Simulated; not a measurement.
# Ge2Zn2P4, PBE: a self-consistent calculation at fixed positions

Program: an electronic-structure code (development build), plane waves with its own PAW datasets. The cell is a slab in vacuum. It was generated, and needn't be a real material.

## Input

Lengths are in Å, energies in eV and positions fractional. Keys for the starting density, mixing and convergence are left out.

```yaml
crystal:
  lattice:
    - [5.577928, 0.0, 0.0]
    - [2.760246, -5.964188, 0.0]
    - [0.0, 0.0, 16.921473]
  atoms:
    - { symbol: Ge, position: [0.380883, 0.212347, 0.165106] }
    - { symbol: Ge, position: [0.079985, 0.829818, 0.241301] }
    - { symbol: Zn, position: [0.966561, 0.077295, 0.024052] }
    - { symbol: Zn, position: [0.702001, 0.590245, 0.088849] }
    - { symbol: P, position: [0.242355, 0.941137, 0.136322] }
    - { symbol: P, position: [0.609201, 0.315946, 0.045833] }
    - { symbol: P, position: [0.663395, 0.116634, 0.270924] }
    - { symbol: P, position: [0.963811, 0.542907, 0.202876] }
kpoints:
  mp_grid: { grid: [4, 3, 1], shift: [0.0, 0.0, 0.0] }
magnetization:
  spin_polarized: false
scf:
  occupations: { method: fermi_dirac }
  lower_state_search: "off"
hamiltonian:
  pseudopotentials: { kind: paw }
  xc: pbe
basis:
  ecutwfc: 420
```

## Result

- Free energy: -18246.3113 eV per cell, -2280.7889 eV per atom (its zero depends on the PAW datasets)
- Energy extrapolated to zero smearing: -18246.2170 eV per cell
- Valence electrons: 72
- k-points at the start of the run: 7
- Spin: not polarised

Electrons near each atom are the smooth valence density's integral over a sphere (radii in Å: Ge 1.40, Zn 1.40, P 1.39). The spheres may overlap, only waves up to 11 Å⁻¹ are summed, and the values aren't ionic charges.

| Atom | Electrons |
|---|---|
| Ge 1 | 13.03 |
| Ge 2 | 13.05 |
| Zn 3 | 11.48 |
| Zn 4 | 11.28 |
| P 5 | 4.61 |
| P 6 | 4.78 |
| P 7 | 4.29 |
| P 8 | 4.37 |

Long-wave Fourier components of the smooth valence density, as its integral over the cell times exp(-iG·r), in electrons:

| h k l | d, Å | Re | Im |
|---|---|---|---|
| 0 0 1 | 16.922 | 38.0 | -48.2 |
| 0 0 2 | 8.461 | -8.54 | -34.5 |
| 0 1 0 | 5.964 | 10.4 | -4.28 |
| 0 0 3 | 5.641 | -8.07 | -2.59 |
| 0 1 1 | 5.625 | 4.03 | -14.0 |
| 0 1 -1 | 5.625 | 1.54 | -0.86 |
| 1 0 0 | 5.062 | 7.59 | 0.76 |
| 1 1 0 | 5.043 | 9.14 | 2.26 |
| 0 1 2 | 4.875 | -8.26 | -6.32 |
| 0 1 -2 | 4.875 | 1.22 | -10.4 |
| 1 0 1 | 4.850 | -3.23 | 2.09 |
| 1 0 -1 | 4.850 | 7.46 | 9.27 |
| 1 1 1 | 4.833 | 13.6 | -9.13 |
| 1 1 -1 | 4.833 | -1.94 | -7.41 |

This state isn't known to be the ground state.
